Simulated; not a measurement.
# Cu8Te12Hf4, a composed functional: a self-consistent calculation at fixed positions

Program: an electronic-structure code (development build), plane waves with its own PAW datasets. The cell is a crystal's, with a point defect. It was generated, and needn't be a real material.

## Input

Lengths are in Å, energies in eV and positions fractional. Keys for the starting density, mixing and convergence are left out.

```yaml
crystal:
  lattice:
    - [0.027483, 8.270496, -0.083514]
    - [9.897587, -2.033409, 0.111391]
    - [0.832061, 4.212043, -7.273685]
  atoms:
    - { symbol: Cu, position: [0.402139, 0.906483, 0.151179] }
    - { symbol: Cu, position: [0.902318, 0.903732, 0.153876] }
    - { symbol: Cu, position: [0.099171, 0.099731, 0.847233] }
    - { symbol: Cu, position: [0.596662, 0.088203, 0.857138] }
    - { symbol: Te, position: [0.017257, 0.835391, 0.36835] }
    - { symbol: Te, position: [0.520076, 0.837541, 0.370672] }
    - { symbol: Te, position: [0.472112, 0.166752, 0.635061] }
    - { symbol: Te, position: [0.975975, 0.166261, 0.629746] }
    - { symbol: Te, position: [0.236595, 0.499311, 0.777358] }
    - { symbol: Hf, position: [0.728144, 0.497868, 0.787451] }
    - { symbol: Te, position: [0.27481, 0.50828, 0.208285] }
    - { symbol: Te, position: [0.763162, 0.503866, 0.2162] }
    - { symbol: Cu, position: [0.431338, 0.581835, 0.427045] }
    - { symbol: Cu, position: [0.925166, 0.578901, 0.429478] }
    - { symbol: Cu, position: [0.07511, 0.429563, 0.575867] }
    - { symbol: Cu, position: [0.569175, 0.422577, 0.570014] }
    - { symbol: Te, position: [0.051364, 0.827714, 0.820316] }
    - { symbol: Te, position: [0.54791, 0.831028, 0.819585] }
    - { symbol: Te, position: [0.455385, 0.170295, 0.180629] }
    - { symbol: Te, position: [0.949728, 0.1699, 0.180155] }
    - { symbol: Hf, position: [0.150138, 0.708369, 0.054854] }
    - { symbol: Hf, position: [0.651321, 0.70548, 0.049656] }
    - { symbol: Hf, position: [0.357638, 0.294669, 0.945289] }
    - { symbol: Te, position: [0.849658, 0.290404, 0.944099] }
kpoints:
  mp_grid: { grid: [3, 2, 3], shift: [0.0, 0.0, 0.5] }
magnetization:
  spin_polarized: false
scf:
  occupations: { method: fermi_dirac, width: 0.0411 }
  lower_state_search: "off"
hamiltonian:
  pseudopotentials: { kind: paw }
  xc: { exchange: r2scan, correlation: pbe }
basis:
  ecutwfc: 500
```

## Result

- Free energy: -199905.6577 eV per cell, -8329.4024 eV per atom (its zero depends on the PAW datasets)
- Energy extrapolated to zero smearing: -199905.6287 eV per cell
- Valence electrons: 448
- k-points at the start of the run: 10
- Spin: not polarised

Electrons near each atom are the smooth valence density's integral over a sphere (radii in Å: Cu 1.40, Te 1.40, Hf 1.40). The spheres may overlap, only waves up to 11 Å⁻¹ are summed, and the values aren't ionic charges.

| Atom | Electrons |
|---|---|
| Cu 1 | 18.60 |
| Cu 2 | 18.59 |
| Cu 3 | 18.56 |
| Cu 4 | 18.61 |
| Te 5 | 14.26 |
| Te 6 | 14.24 |
| Te 7 | 14.26 |
| Te 8 | 14.22 |
| Te 9 | 14.23 |
| Hf 10 | 23.85 |
| Te 11 | 14.21 |
| Te 12 | 14.21 |
| Cu 13 | 18.62 |
| Cu 14 | 18.59 |
| Cu 15 | 18.56 |
| Cu 16 | 18.63 |
| Te 17 | 14.23 |
| Te 18 | 14.26 |
| Te 19 | 14.21 |
| Te 20 | 14.20 |
| Hf 21 | 23.86 |
| Hf 22 | 23.94 |
| Hf 23 | 23.93 |
| Te 24 | 14.14 |

Long-wave Fourier components of the smooth valence density, as the integral over the cell of the density times exp(-iG·r), in electrons:

| h k l | d, Å | Re | Im |
|---|---|---|---|
| 0 1 0 | 9.852 | -38.3 | 11.4 |
| 0 0 1 | 7.238 | 58.7 | 6.82 |
| 1 0 1 | 7.196 | -12.0 | -6.94 |
| 1 0 0 | 6.948 | -10.5 | 2.43 |
| 1 -1 0 | 6.385 | 10.9 | -13.6 |
| 1 -1 1 | 6.199 | 15.8 | -1.63 |
| 0 1 1 | 6.144 | 113 | -2.47 |
| 0 1 -1 | 5.565 | -17.0 | 17.2 |
| 1 1 1 | 5.488 | 2.42 | 2.36 |
| 1 1 0 | 5.163 | -2.79 | -0.82 |
| 0 2 0 | 4.926 | 4.63 | -6.86 |
| 1 -2 0 | 4.520 | -2.73 | 19.9 |
| 1 -2 1 | 4.330 | -16.7 | 10.1 |
| 0 2 1 | 4.283 | -56.9 | 6.88 |

This state isn't known to be the ground state.
